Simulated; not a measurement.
# K4HgP2, r2SCAN: a self-consistent calculation at fixed positions

Program: an electronic-structure code (development build), plane waves with its own PAW datasets. The cell is disordered. It was generated, and needn't be a real material.

## Input

Lengths are in Å, energies in eV and positions fractional. Keys for the starting density, mixing and convergence are left out.

```yaml
crystal:
  lattice:
    - [5.932747, 0.4193, 0.409415]
    - [-0.957629, 6.547537, 0.566821]
    - [1.072071, -0.755099, 6.412039]
  atoms:
    - { symbol: K, position: [0.682112, 0.685931, 0.012105] }
    - { symbol: K, position: [0.995342, 0.216739, 0.923916] }
    - { symbol: Hg, position: [0.088468, 0.143693, 0.377303] }
    - { symbol: P, position: [0.021151, 0.832926, 0.61736] }
    - { symbol: P, position: [0.197956, 0.812014, 0.992142] }
    - { symbol: K, position: [0.389531, 0.519964, 0.52866] }
    - { symbol: K, position: [0.559643, 0.035673, 0.633397] }
kpoints:
  mp_grid: { grid: [3, 3, 3], shift: [0.5, 0.0, 0.0] }
magnetization:
  spin_polarized: false
scf:
  occupations: { method: fermi_dirac, width: 0.0698 }
  lower_state_search: "off"
hamiltonian:
  pseudopotentials: { kind: paw }
  xc: r2scan
basis:
  ecutwfc: 500
```

## Result

- Free energy: -21516.1528 eV per cell, -3073.7361 eV per atom (its zero depends on the PAW datasets)
- Energy extrapolated to zero smearing: -21516.1463 eV per cell
- Valence electrons: 66
- k-points at the start of the run: 14
- Spin: not polarised

Electrons near each atom are the smooth valence density's integral over a sphere (radii in Å: K 1.40, Hg 1.40, P 1.39). The spheres may overlap, only waves up to 11 Å⁻¹ are summed, and the values aren't ionic charges.

| Atom | Electrons |
|---|---|
| K 1 | 7.87 |
| K 2 | 7.87 |
| Hg 3 | 18.61 |
| P 4 | 4.26 |
| P 5 | 4.14 |
| K 6 | 7.85 |
| K 7 | 7.87 |

Long-wave Fourier components of the smooth valence density, as its integral over the cell times exp(-iG·r), in electrons:

| h k l | d, Å | Re | Im |
|---|---|---|---|
| 0 1 0 | 6.621 | 13.4 | -7.57 |
| 0 0 1 | 6.376 | -9.95 | 0.42 |
| 1 0 0 | 5.803 | 12.3 | -8.89 |
| 1 0 1 | 4.854 | -5.39 | 2.37 |
| 0 1 -1 | 4.686 | 0.54 | 11.9 |
| 0 1 1 | 4.504 | -12.9 | 9.45 |
| 1 -1 0 | 4.495 | 19.5 | 12.8 |
| 1 1 0 | 4.244 | 3.78 | -17.2 |
| 1 -1 1 | 4.070 | -4.93 | -16.3 |
| 1 0 -1 | 3.888 | 6.77 | 20.3 |
| 1 1 1 | 3.776 | -16.4 | -7.87 |
| 1 -1 -1 | 3.374 | -5.85 | 9.01 |
| 1 1 -1 | 3.332 | 7.13 | -3.87 |
| 0 2 0 | 3.310 | -4.29 | -19.8 |

This state isn't known to be the ground state.
